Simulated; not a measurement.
# Li2La2Ti2O8, PBE +U: a self-consistent calculation at fixed positions

Program: an electronic-structure code (development build), plane waves with its own PAW datasets. The cell matches entry 1544429 of the Crystallography Open Database, at 1.042 times its volume per atom.

## Input

Lengths are in Å, energies in eV and positions fractional. Keys for the starting density, mixing and convergence are left out.

```yaml
crystal:
  lattice:
    - [3.8242879, 0.0, 0.0]
    - [0.0, 3.8242879, 0.0]
    - [0.0, 0.0, 12.25104414]
  atoms:
    - { symbol: Li, position: [0.0, 0.0, 0.0] }
    - { symbol: Li, position: [0.5, 0.5, 0.0] }
    - { symbol: La, position: [0.0, 0.5, 0.3802] }
    - { symbol: La, position: [0.5, 0.0, 0.6198] }
    - { symbol: Ti, position: [0.0, 0.5, 0.795] }
    - { symbol: Ti, position: [0.5, 0.0, 0.205] }
    - { symbol: O, position: [0.0, 0.0, 0.757] }
    - { symbol: O, position: [0.5, 0.5, 0.757] }
    - { symbol: O, position: [0.5, 0.5, 0.243] }
    - { symbol: O, position: [0.0, 0.0, 0.243] }
    - { symbol: O, position: [0.0, 0.5, 0.582] }
    - { symbol: O, position: [0.5, 0.0, 0.418] }
    - { symbol: O, position: [0.0, 0.5, 0.941] }
    - { symbol: O, position: [0.5, 0.0, 0.059] }
kpoints:
  mp_grid: { grid: [5, 5, 2], shift: [0.0, 0.0, 0.5] }
magnetization:
  spin_polarized: false
scf:
  occupations: { method: fermi_dirac }
hamiltonian:
  pseudopotentials: { kind: paw }
  xc: pbe
  hubbard:
    projectors: all-electron-ortho-atomic
    sites: [{ species: Ti, l: d, u_eff: 6.41 }]
basis:
  ecutwfc: 420
```

## Result

- Free energy: -22460.4519 eV per cell, -1604.3180 eV per atom (its zero depends on the PAW datasets)
- Energy extrapolated to zero smearing: -22460.4519 eV per cell
- Valence electrons: 100
- k-points at the start of the run: 6
- Spin: not polarised

Electrons near each atom are the smooth valence density's integral over a sphere (radii in Å: Li 1.40, La 1.40, Ti 1.40, O 0.95). The spheres may overlap, only waves up to 11 Å⁻¹ are summed, and the values aren't ionic charges.

| Atom | Electrons |
|---|---|
| Li 1 | 3.27 |
| Li 2 | 3.27 |
| La 3 | 8.19 |
| La 4 | 8.19 |
| Ti 5 | 11.85 |
| Ti 6 | 11.85 |
| O 7 | 5.78 |
| O 8 | 5.78 |
| O 9 | 5.78 |
| O 10 | 5.78 |
| O 11 | 5.60 |
| O 12 | 5.60 |
| O 13 | 5.76 |
| O 14 | 5.76 |

Eigenvalues of the Hubbard occupation matrices (for one spin):

- Ti 5 3d: 0.12 0.17 0.17 0.28 0.29
- Ti 6 3d: 0.12 0.17 0.17 0.28 0.29

Long-wave Fourier components of the smooth valence density, as its integral over the cell times exp(-iG·r), in electrons:

| h k l | d, Å | Re | Im |
|---|---|---|---|
| 0 0 1 | 12.251 | -1.00 | 0.00 |
| 0 0 2 | 6.125 | -19.4 | 0.00 |
| 0 0 3 | 4.084 | 0.85 | 0.00 |
| 0 1 1 | 3.651 | 0.00 | -16.8 |
| 0 1 -1 | 3.651 | 0.00 | 16.8 |
| 1 0 1 | 3.651 | 0.00 | 16.8 |
| 1 0 -1 | 3.651 | 0.00 | -16.8 |
| 0 1 2 | 3.244 | 0.00 | -15.4 |
| 0 1 -2 | 3.244 | 0.00 | 15.4 |
| 1 0 2 | 3.244 | 0.00 | 15.4 |
| 1 0 -2 | 3.244 | 0.00 | -15.4 |
| 0 0 4 | 3.063 | 16.3 | 0.00 |
| 0 1 3 | 2.791 | 0.00 | -2.22 |
| 0 1 -3 | 2.791 | 0.00 | 2.22 |

This state isn't known to be the ground state.
